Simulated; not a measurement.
# Ge4Gd2Ti4, PBE: a self-consistent calculation at fixed positions

Program: an electronic-structure code (development build), plane waves with its own PAW datasets. The cell is a known structure type with other elements put in, at an estimated volume. It was generated, and needn't be a real material.

## Input

Lengths are in Å, energies in eV and positions fractional. Keys for the starting density, mixing and convergence are left out.

```yaml
crystal:
  lattice:
    - [0.0, 4.32481856, 0.0]
    - [4.32481856, 0.0, 0.0]
    - [4.32481856, 4.32481856, -10.28088622]
  atoms:
    - { symbol: Ge, position: [0.3765, 0.3765, 0.1235], spin: 0.0 }
    - { symbol: Ge, position: [0.3765, 0.3765, 0.6235], spin: 0.0 }
    - { symbol: Ge, position: [0.6235, 0.6235, 0.3765], spin: 0.0 }
    - { symbol: Ge, position: [0.6235, 0.6235, 0.8765], spin: 0.0 }
    - { symbol: Gd, position: [0.0, 0.0, 0.0], spin: 7.0 }
    - { symbol: Gd, position: [0.0, 0.0, 0.5], spin: -7.0 }
    - { symbol: Ti, position: [0.75, 0.25, 0.25], spin: 1.0 }
    - { symbol: Ti, position: [0.75, 0.25, 0.75], spin: -1.0 }
    - { symbol: Ti, position: [0.25, 0.75, 0.25], spin: 1.0 }
    - { symbol: Ti, position: [0.25, 0.75, 0.75], spin: -1.0 }
kpoints:
  mp_grid: { grid: [5, 5, 2], shift: [0.0, 0.0, 0.5] }
magnetization:
  spin_polarized: true
scf:
  occupations: { method: fermi_dirac }
hamiltonian:
  pseudopotentials: { kind: paw }
  xc: pbe
basis:
  ecutwfc: 420
```

## Result

- Free energy: -45848.2352 eV per cell, -4584.8235 eV per atom (its zero depends on the PAW datasets)
- Energy extrapolated to zero smearing: -45848.0594 eV per cell
- Valence electrons: 140
- k-points at the start of the run: 15
- Spin: collinear
- Total spin moment of the cell: about 0.0 μB

Electrons near each atom are the smooth valence density's integral over a sphere (radii in Å: Ge 1.40, Gd 1.40, Ti 1.40). The spheres may overlap, only waves up to 11 Å⁻¹ are summed, and the values aren't ionic charges. The spin moments are the program's own, from other spheres that don't overlap.

| Atom | Electrons | Spin moment, μB |
|---|---|---|
| Ge 1 | 13.34 | -0.02 |
| Ge 2 | 13.34 | 0.02 |
| Ge 3 | 13.34 | 0.02 |
| Ge 4 | 13.34 | -0.02 |
| Gd 5 | 15.65 | 7.02 |
| Gd 6 | 15.65 | -7.02 |
| Ti 7 | 11.09 | 0.00 |
| Ti 8 | 11.09 | 0.00 |
| Ti 9 | 11.09 | 0.00 |
| Ti 10 | 11.09 | 0.00 |

Long-wave Fourier components of the smooth valence density, as its integral over the cell times exp(-iG·r), in electrons:

| h k l | d, Å | Re | Im |
|---|---|---|---|
| 0 0 2 | 5.140 | -10.0 | 0.00 |
| 0 1 0 | 3.986 | -6.34 | 0.00 |
| 0 1 2 | 3.986 | -6.34 | 0.00 |
| 1 0 0 | 3.986 | -6.34 | 0.00 |
| 1 0 2 | 3.986 | -6.34 | 0.00 |
| 1 1 2 | 3.058 | 30.9 | 0.00 |
| 1 -1 0 | 3.058 | 30.9 | 0.00 |
| 0 1 4 | 2.686 | 43.7 | 0.00 |
| 0 1 -2 | 2.686 | 43.7 | 0.00 |
| 1 0 4 | 2.686 | 43.7 | 0.00 |
| 1 0 -2 | 2.686 | 43.7 | 0.00 |
| 1 1 0 | 2.628 | 44.9 | 0.00 |
| 1 1 4 | 2.628 | 44.9 | 0.00 |
| 1 -1 2 | 2.628 | 44.9 | 0.00 |

This state isn't known to be the ground state.
